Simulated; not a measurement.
# Ga2Na2Sb4K4, PBE: a self-consistent calculation at fixed positions

Program: an electronic-structure code (development build), plane waves with its own PAW datasets. The cell is a known structure type with other elements put in, then strained and with its atoms displaced. It was generated, and needn't be a real material.

## Input

Lengths are in Å, energies in eV and positions fractional. Keys for the starting density, mixing and convergence are left out.

```yaml
crystal:
  lattice:
    - [0.015768, 0.001532, 6.658919]
    - [6.943544, -0.021107, 0.016151]
    - [3.440676, 7.813034, -3.319659]
  atoms:
    - { symbol: Ga, position: [0.805364, 0.504508, 0.030987] }
    - { symbol: Ga, position: [0.174412, 0.504365, 0.963216] }
    - { symbol: Na, position: [0.219118, 0.993753, 0.025533] }
    - { symbol: Na, position: [0.730045, 0.024645, 0.023958] }
    - { symbol: Sb, position: [0.597665, 0.577857, 0.189785] }
    - { symbol: Sb, position: [0.428493, 0.442992, 0.795197] }
    - { symbol: Sb, position: [0.92528, 0.791672, 0.802264] }
    - { symbol: Sb, position: [0.098583, 0.194838, 0.206028] }
    - { symbol: K, position: [0.79561, 0.413738, 0.677045] }
    - { symbol: K, position: [0.151459, 0.601005, 0.340707] }
    - { symbol: K, position: [0.713317, 0.029635, 0.354827] }
    - { symbol: K, position: [0.384933, 0.890944, 0.648492] }
kpoints:
  mp_grid: { grid: [3, 3, 3], shift: [0.0, 0.0, 0.5] }
magnetization:
  spin_polarized: false
scf:
  occupations: { method: cold, width: 0.12 }
  lower_state_search: "off"
hamiltonian:
  pseudopotentials: { kind: paw }
  xc: pbe
basis:
  ecutwfc: 420
```

## Result

- Free energy: -42629.5602 eV per cell, -3552.4634 eV per atom (its zero depends on the PAW datasets)
- Energy extrapolated to zero smearing: -42629.5602 eV per cell
- Valence electrons: 140
- k-points at the start of the run: 14
- Spin: not polarised

Electrons near each atom are the smooth valence density's integral over a sphere (radii in Å: Ga 1.40, Na 1.40, Sb 1.40, K 1.40). The spheres may overlap, only waves up to 11 Å⁻¹ are summed, and the values aren't ionic charges.

| Atom | Electrons |
|---|---|
| Ga 1 | 12.24 |
| Ga 2 | 12.31 |
| Na 3 | 8.34 |
| Na 4 | 8.35 |
| Sb 5 | 13.21 |
| Sb 6 | 13.22 |
| Sb 7 | 13.45 |
| Sb 8 | 13.35 |
| K 9 | 7.89 |
| K 10 | 7.87 |
| K 11 | 7.85 |
| K 12 | 7.92 |

Long-wave Fourier components of the smooth valence density, as the integral over the cell of the density times exp(-iG·r), in electrons:

| h k l | d, Å | Re | Im |
|---|---|---|---|
| 0 0 1 | 7.824 | 40.1 | -1.40 |
| 0 1 0 | 6.361 | -22.8 | 5.57 |
| 0 1 1 | 6.333 | -25.8 | -8.14 |
| 1 0 0 | 6.128 | 8.73 | 4.31 |
| 1 0 -1 | 6.126 | 7.91 | 5.59 |
| 1 1 0 | 4.817 | 1.64 | -1.69 |
| 1 -1 -1 | 4.795 | -4.33 | -0.78 |
| 0 1 -1 | 4.183 | -1.97 | 5.01 |
| 0 1 2 | 4.159 | 0.39 | -4.21 |
| 1 1 -1 | 4.109 | 17.2 | -5.41 |
| 1 0 1 | 4.107 | 11.2 | -4.01 |
| 1 0 -2 | 4.105 | -1.09 | -7.87 |
| 1 -1 0 | 4.096 | 10.2 | -0.12 |
| 1 1 1 | 4.095 | -24.7 | 1.77 |

This state isn't known to be the ground state.
